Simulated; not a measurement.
# SO4Zn, a composed functional: a self-consistent calculation at fixed positions

Program: an electronic-structure code (development build), plane waves with its own PAW datasets. The cell is strained, with displaced atoms. It was generated, and needn't be a real material.

## Input

Lengths are in Å, energies in eV and positions fractional. Keys for the starting density, mixing and convergence are left out.

```yaml
crystal:
  lattice:
    - [0.070699, 3.617562, 3.704608]
    - [3.642357, -0.034064, 3.80937]
    - [3.581227, 3.661195, 0.027066]
  atoms:
    - { symbol: S, position: [0.970869, 0.034862, 0.983957] }
    - { symbol: O, position: [0.876772, 0.852208, 0.909996] }
    - { symbol: O, position: [0.882914, 0.892188, 0.336571] }
    - { symbol: O, position: [0.375601, 0.857745, 0.870482] }
    - { symbol: O, position: [0.884182, 0.343099, 0.877181] }
    - { symbol: Zn, position: [0.747743, 0.751851, 0.750432] }
kpoints:
  mp_grid: { grid: [4, 4, 4], shift: [0.0, 0.0, 0.0] }
magnetization:
  spin_polarized: false
scf:
  occupations: { method: fermi_dirac }
  lower_state_search: "off"
hamiltonian:
  pseudopotentials: { kind: paw }
  xc: { exchange: { pbe: 0.63, rpbe: 0.37 }, correlation: pbe }
basis:
  ecutwfc: 420
```

## Result

- Free energy: -6489.9624 eV per cell, -1081.6604 eV per atom (its zero depends on the PAW datasets)
- Energy extrapolated to zero smearing: -6489.9624 eV per cell
- Valence electrons: 42
- k-points at the start of the run: 36
- Spin: not polarised

Electrons near each atom are the smooth valence density's integral over a sphere (radii in Å: S 1.32, O 0.95, Zn 1.40). The spheres may overlap, only waves up to 11 Å⁻¹ are summed, and the values aren't ionic charges.

| Atom | Electrons |
|---|---|
| S 1 | 9.85 |
| O 2 | 6.04 |
| O 3 | 6.04 |
| O 4 | 6.00 |
| O 5 | 6.24 |
| Zn 6 | 14.59 |

Long-wave Fourier components of the smooth valence density, as its integral over the cell times exp(-iG·r), in electrons:

| h k l | d, Å | Re | Im |
|---|---|---|---|
| 0 1 0 | 4.298 | 11.3 | 16.3 |
| 1 1 1 | 4.247 | 12.5 | -15.2 |
| 0 0 1 | 4.204 | 12.5 | 15.7 |
| 1 0 0 | 4.139 | 10.9 | 17.0 |
| 1 1 0 | 3.741 | -4.80 | -0.13 |
| 1 0 1 | 3.656 | -3.70 | 0.51 |
| 0 1 1 | 3.575 | -4.94 | -0.03 |
| 0 1 -1 | 2.643 | 9.44 | 1.68 |
| 1 2 1 | 2.632 | 9.50 | -1.10 |
| 2 1 1 | 2.587 | 9.30 | 0.83 |
| 1 1 2 | 2.560 | 9.55 | 1.28 |
| 1 -1 0 | 2.552 | 9.13 | 2.01 |
| 1 0 -1 | 2.539 | 9.23 | 2.20 |
| 1 2 0 | 2.277 | -4.10 | -2.95 |

This state isn't known to be the ground state.
